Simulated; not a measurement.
# Co7H6, PBE +U: a self-consistent calculation at fixed positions

Program: an electronic-structure code (development build), plane waves with its own PAW datasets. The cell is a known structure type with other elements put in, at an estimated volume. It was generated, and needn't be a real material.

## Input

Lengths are in Å, energies in eV and positions fractional. Keys for the starting density, mixing and convergence are left out.

```yaml
crystal:
  lattice:
    - [4.196941, 0.0, 0.0]
    - [-2.098471, 1.21155, 7.547323]
    - [-2.098471, -3.63466, 0.0]
  atoms:
    - { symbol: Co, position: [0.0, 0.0, 0.0], spin: 3.0 }
    - { symbol: H, position: [0.896, 0.344, 0.448] }
    - { symbol: H, position: [0.104, 0.656, 0.552] }
    - { symbol: Co, position: [0.5995, 0.609, 0.59], spin: 3.0 }
    - { symbol: Co, position: [0.5995, 0.609, 0.0095], spin: 3.0 }
    - { symbol: Co, position: [0.019, 0.609, 0.0095], spin: 3.0 }
    - { symbol: Co, position: [0.4005, 0.391, 0.9905], spin: 3.0 }
    - { symbol: Co, position: [0.4005, 0.391, 0.41], spin: 3.0 }
    - { symbol: Co, position: [0.981, 0.391, 0.9905], spin: 3.0 }
    - { symbol: H, position: [0.692, 0.038, 0.346] }
    - { symbol: H, position: [0.308, 0.962, 0.654] }
    - { symbol: H, position: [0.334, 0.501, 0.167] }
    - { symbol: H, position: [0.666, 0.499, 0.833] }
kpoints:
  mp_grid: { grid: [5, 3, 5], shift: [0.5, 0.5, 0.0] }
magnetization:
  spin_polarized: true
scf:
  occupations: { method: fermi_dirac }
hamiltonian:
  pseudopotentials: { kind: paw }
  xc: pbe
  hubbard:
    sites: [{ species: Co, l: d, u_eff: 3.66 }]
    projectors: all-electron-ortho-atomic
basis:
  ecutwfc: 420
```

## Result

- Free energy: -35917.8925 eV per cell, -2762.9148 eV per atom (its zero depends on the PAW datasets)
- Energy extrapolated to zero smearing: -35917.7840 eV per cell
- Valence electrons: 125
- k-points at the start of the run: 24
- Spin: collinear
- Total spin moment of the cell: about 8.6 μB

Electrons near each atom are the smooth valence density's integral over a sphere (radii in Å: Co 1.39, H 0.66). The spheres may overlap, only waves up to 11 Å⁻¹ are summed, and the values aren't ionic charges. The spin moments are the program's own, from other spheres that don't overlap.

| Atom | Electrons | Spin moment, μB |
|---|---|---|
| Co 1 | 15.81 | 2.05 |
| H 2 | 0.54 | 0.02 |
| H 3 | 0.54 | 0.02 |
| Co 4 | 21.79 | 0.85 |
| Co 5 | 21.79 | 0.85 |
| Co 6 | 21.79 | 0.84 |
| Co 7 | 21.79 | 0.85 |
| Co 8 | 21.79 | 0.85 |
| Co 9 | 21.79 | 0.84 |
| H 10 | 0.48 | -0.08 |
| H 11 | 0.48 | -0.08 |
| H 12 | 1.46 | 0.00 |
| H 13 | 1.46 | 0.00 |

Long-wave Fourier components of the smooth valence density, as its integral over the cell times exp(-iG·r), in electrons:

| h k l | d, Å | Re | Im |
|---|---|---|---|
| 0 1 0 | 7.547 | -59.8 | 0.00 |
| 0 2 0 | 3.774 | 33.1 | 0.00 |
| 1 0 -1 | 3.589 | 43.6 | 0.00 |
| 1 -1 0 | 3.589 | 43.6 | 0.00 |
| 0 0 1 | 3.589 | 43.6 | 0.00 |
| 1 0 0 | 3.461 | -3.80 | 0.00 |
| 0 1 -1 | 3.461 | -3.81 | 0.00 |
| 1 -1 -1 | 3.461 | -3.81 | 0.00 |
| 1 -2 0 | 3.058 | -18.4 | 0.00 |
| 0 1 1 | 3.058 | -18.4 | 0.00 |
| 1 1 -1 | 3.058 | -18.4 | 0.00 |
| 1 1 0 | 2.834 | 8.31 | 0.00 |
| 0 2 -1 | 2.834 | 8.31 | 0.00 |
| 1 -2 -1 | 2.834 | 8.31 | 0.00 |

This state isn't known to be the ground state.
